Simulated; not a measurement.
# RbZn4As3, a composed functional: a self-consistent calculation at fixed positions

Program: an electronic-structure code (development build), plane waves with its own PAW datasets. The cell is strained, with displaced atoms. It was generated, and needn't be a real material.

## Input

Lengths are in Å, energies in eV and positions fractional. Keys for the starting density, mixing and convergence are left out.

```yaml
crystal:
  lattice:
    - [4.164804, -0.00056, 0.000631]
    - [-0.00056, 4.16473, 0.000334]
    - [0.001567, 0.000829, 10.338345]
  atoms:
    - { symbol: Rb, position: [0.983276, 0.977908, 0.493808] }
    - { symbol: Zn, position: [0.016629, 0.529552, 0.146265] }
    - { symbol: Zn, position: [0.48052, 0.021612, 0.176982] }
    - { symbol: Zn, position: [0.001653, 0.577171, 0.834354] }
    - { symbol: Zn, position: [0.458715, 0.029075, 0.840775] }
    - { symbol: As, position: [0.535686, 0.501109, 0.282736] }
    - { symbol: As, position: [0.509227, 0.521, 0.718899] }
    - { symbol: As, position: [0.993044, 0.956869, 0.990145] }
kpoints:
  mp_grid: { grid: [3, 3, 1], shift: [0, 0, 0] }
magnetization:
  spin_polarized: false
scf:
  occupations: { method: fermi_dirac, width: 0.0187 }
hamiltonian:
  pseudopotentials: { kind: paw }
  xc: { exchange: pbesol, correlation: pbesol, exx: { coeff: 0.103 } }
basis:
  ecutwfc: 420
```

## Result

The hybrid ran on the mesh above. Its free energy and density were then corrected to a 4×4×2 mesh, by adding the change that a PBEsol run showed between the two meshes.

- Free energy: -30822.5305 eV per cell, -3852.8163 eV per atom (its zero depends on the PAW datasets)
- Valence electrons: 102
- k-points at the start of the run: 5
- Spin: not polarised

Electrons near each atom are the smooth valence density's integral over a sphere (radii in Å: Rb 1.40, Zn 1.40, As 1.40). The spheres may overlap, only waves up to 11 Å⁻¹ are summed, and the values aren't ionic charges.

| Atom | Electrons |
|---|---|
| Rb 1 | 7.45 |
| Zn 2 | 11.33 |
| Zn 3 | 11.33 |
| Zn 4 | 11.54 |
| Zn 5 | 11.38 |
| As 6 | 14.28 |
| As 7 | 14.27 |
| As 8 | 14.30 |

Long-wave Fourier components of the smooth valence density, as its integral over the cell times exp(-iG·r), in electrons:

| h k l | d, Å | Re | Im |
|---|---|---|---|
| 0 0 1 | 10.338 | 24.6 | 0.77 |
| 0 0 2 | 5.169 | -22.9 | 2.59 |
| 1 0 0 | 4.165 | -5.83 | -0.29 |
| 0 1 0 | 4.165 | -5.83 | 8.97 |
| 1 0 1 | 3.864 | 14.4 | -1.61 |
| 0 1 1 | 3.863 | 6.10 | 4.05 |
| 0 1 -1 | 3.863 | 13.5 | 3.71 |
| 1 0 -1 | 3.863 | 10.1 | -4.79 |
| 0 0 3 | 3.446 | -16.7 | 1.08 |
| 1 0 2 | 3.244 | 36.1 | 0.08 |
| 0 1 2 | 3.243 | 29.9 | 4.94 |
| 0 1 -2 | 3.243 | 32.7 | -2.82 |
| 1 0 -2 | 3.243 | 36.9 | 0.08 |
| 1 -1 0 | 2.945 | 2.23 | -14.1 |

This state isn't known to be the ground state.
